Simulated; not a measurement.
# RuO4K2, PBE: a self-consistent calculation at fixed positions

Program: an electronic-structure code (development build), plane waves with its own PAW datasets. The system is an isolated atom, molecule or cluster in a periodic box.

## Input

Lengths are in Å, energies in eV and positions fractional. Keys for the starting density, mixing and convergence are left out.

```yaml
crystal:
  lattice:
    - [17.542757, 0.0, 0.0]
    - [0.0, 17.542757, 0.0]
    - [0.0, 0.0, 17.542757]
  atoms:
    - { symbol: Ru, position: [0.5, 0.5, 0.5] }
    - { symbol: O, position: [0.424873953, 0.463976445, 0.447942811] }
    - { symbol: O, position: [0.575126047, 0.536023555, 0.447942811] }
    - { symbol: O, position: [0.463976445, 0.575126047, 0.552057189] }
    - { symbol: O, position: [0.536023555, 0.424873953, 0.552057189] }
    - { symbol: K, position: [0.346053183, 0.346053183, 0.5] }
    - { symbol: K, position: [0.653946817, 0.5, 0.321721956] }
kpoints:
  mp_grid: { grid: [1, 1, 1], shift: [0.0, 0.0, 0.0] }
magnetization:
  spin_polarized: false
scf:
  occupations: { method: fermi_dirac, width: 0.0371 }
  lower_state_search: "off"
hamiltonian:
  pseudopotentials: { kind: paw }
  xc: pbe
basis:
  ecutwfc: 420
```

## Result

- Free energy: -11218.9660 eV per cell, -1602.7094 eV per atom (its zero depends on the PAW datasets)
- Energy extrapolated to zero smearing: -11218.9089 eV per cell
- Valence electrons: 58
- k-points at the start of the run: 1
- Spin: not polarised

Electrons near each atom are the smooth valence density's integral over a sphere (radii in Å: Ru 1.40, O 0.95, K 1.40). The spheres may overlap, only waves up to 11 Å⁻¹ are summed, and the values aren't ionic charges.

| Atom | Electrons |
|---|---|
| Ru 1 | 17.23 |
| O 2 | 5.70 |
| O 3 | 5.70 |
| O 4 | 5.64 |
| O 5 | 5.66 |
| K 6 | 7.79 |
| K 7 | 7.78 |

Long-wave Fourier components of the smooth valence density, as its integral over the cell times exp(-iG·r), in electrons:

| h k l | d, Å | Re | Im |
|---|---|---|---|
| 0 0 1 | 17.543 | -51.0 | -7.53 |
| 0 1 0 | 17.543 | -51.8 | -6.87 |
| 1 0 0 | 17.543 | -48.2 | 0.04 |
| 0 1 1 | 12.405 | 45.1 | 14.5 |
| 0 1 -1 | 12.405 | 45.1 | -1.01 |
| 1 0 1 | 12.405 | 49.7 | 7.64 |
| 1 0 -1 | 12.405 | 37.6 | -0.03 |
| 1 1 0 | 12.405 | 38.4 | 0.87 |
| 1 -1 0 | 12.405 | 49.3 | -6.77 |
| 1 1 1 | 10.128 | -40.0 | -7.91 |
| 1 1 -1 | 10.128 | -28.2 | -1.33 |
| 1 -1 1 | 10.128 | -50.9 | -2.04 |
| 1 -1 -1 | 10.128 | -39.0 | 7.80 |
| 0 0 2 | 8.771 | 36.7 | 6.18 |

This state isn't known to be the ground state.
